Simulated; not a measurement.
# Sr2NiO8Y2Cl2H4, a composed functional: a self-consistent calculation at fixed positions

Program: an electronic-structure code (development build), plane waves with its own PAW datasets. The cell is a stack of two films. It was generated, and needn't be a real material.

## Input

Lengths are in Å, energies in eV and positions fractional. Keys for the starting density, mixing and convergence are left out.

```yaml
crystal:
  lattice:
    - [3.640745, 0.060779, 0.017604]
    - [1.041262, 6.474406, 0.049148]
    - [0.048456, 0.069131, 10.107429]
  atoms:
    - { symbol: Sr, position: [0.43123, 0.968131, 0.269723] }
    - { symbol: Sr, position: [0.186483, 0.503691, 0.170247] }
    - { symbol: Ni, position: [0.822266, 0.135887, 0.029116], spin: 2.0 }
    - { symbol: O, position: [0.370712, 0.138176, 0.024372] }
    - { symbol: O, position: [0.775351, 0.224279, 0.201175] }
    - { symbol: O, position: [0.62161, 0.614746, 0.345798] }
    - { symbol: O, position: [0.967897, 0.848962, 0.089678] }
    - { symbol: "Y", position: [0.07669, 0.063046, 0.536935] }
    - { symbol: "Y", position: [0.617151, 0.716432, 0.785465] }
    - { symbol: Cl, position: [0.629833, 0.378018, 0.504401] }
    - { symbol: Cl, position: [0.09361, 0.399448, 0.807591] }
    - { symbol: O, position: [0.591014, 0.886729, 0.434255] }
    - { symbol: O, position: [0.127484, 0.876203, 0.882986] }
    - { symbol: H, position: [0.591092, 0.739739, 0.447273] }
    - { symbol: H, position: [0.140684, 0.041776, 0.873079] }
    - { symbol: O, position: [0.608732, 0.030101, 0.688935] }
    - { symbol: O, position: [0.138218, 0.730631, 0.627384] }
    - { symbol: H, position: [0.596356, 0.152196, 0.754551] }
    - { symbol: H, position: [0.096101, 0.644986, 0.573928] }
kpoints:
  mp_grid: { grid: [5, 3, 2], shift: [0.5, 0.5, 0.0] }
magnetization:
  spin_polarized: true
scf:
  occupations: { method: fermi_dirac }
hamiltonian:
  pseudopotentials: { kind: paw }
  xc: { exchange: rpbe, correlation: lyp }
basis:
  ecutwfc: 420
```

## Result

- Free energy: -27450.1263 eV per cell, -1444.7435 eV per atom (its zero depends on the PAW datasets)
- Energy extrapolated to zero smearing: -27450.0471 eV per cell
- Valence electrons: 126
- k-points at the start of the run: 16
- Spin: collinear
- Total spin moment of the cell: about 2.5 μB

Electrons near each atom are the smooth valence density's integral over a sphere (radii in Å: Sr 1.40, Ni 1.38, O 0.95, Y 1.40, Cl 1.28, H 0.66). The spheres may overlap, only waves up to 11 Å⁻¹ are summed, and the values aren't ionic charges. The spin moments are the program's own, from other spheres that don't overlap.

| Atom | Electrons | Spin moment, μB |
|---|---|---|
| Sr 1 | 8.88 | 0.00 |
| Sr 2 | 8.10 | 0.00 |
| Ni 3 | 18.78 | 0.86 |
| O 4 | 5.76 | 0.21 |
| O 5 | 5.67 | 0.11 |
| O 6 | 5.63 | 0.31 |
| O 7 | 5.56 | 0.40 |
| Y 8 | 8.97 | 0.01 |
| Y 9 | 8.97 | 0.00 |
| Cl 10 | 6.36 | 0.08 |
| Cl 11 | 6.35 | 0.00 |
| O 12 | 6.13 | 0.01 |
| O 13 | 5.78 | 0.03 |
| H 14 | 1.16 | 0.00 |
| H 15 | 0.81 | 0.00 |
| O 16 | 5.86 | 0.00 |
| O 17 | 6.07 | 0.00 |
| H 18 | 0.89 | 0.00 |
| H 19 | 1.55 | 0.00 |

Long-wave Fourier components of the smooth valence density, as its integral over the cell times exp(-iG·r), in electrons:

| h k l | d, Å | Re | Im |
|---|---|---|---|
| 0 0 1 | 10.106 | 9.49 | -3.44 |
| 0 1 0 | 6.456 | 25.7 | -1.82 |
| 0 1 1 | 5.474 | -0.13 | -14.3 |
| 0 1 -1 | 5.407 | 16.6 | -13.6 |
| 0 0 2 | 5.053 | 6.64 | -10.8 |
| 0 1 2 | 4.005 | 5.48 | -21.9 |
| 0 1 -2 | 3.953 | 28.5 | -9.79 |
| 1 0 0 | 3.585 | 2.11 | 11.6 |
| 1 1 0 | 3.397 | 10.6 | 1.98 |
| 1 0 1 | 3.386 | 19.8 | 8.10 |
| 1 0 -1 | 3.371 | 8.97 | -1.92 |
| 0 0 3 | 3.369 | -0.19 | -8.90 |
| 1 1 1 | 3.233 | 8.02 | 9.83 |
| 0 2 0 | 3.228 | 1.81 | -11.7 |

This state isn't known to be the ground state.
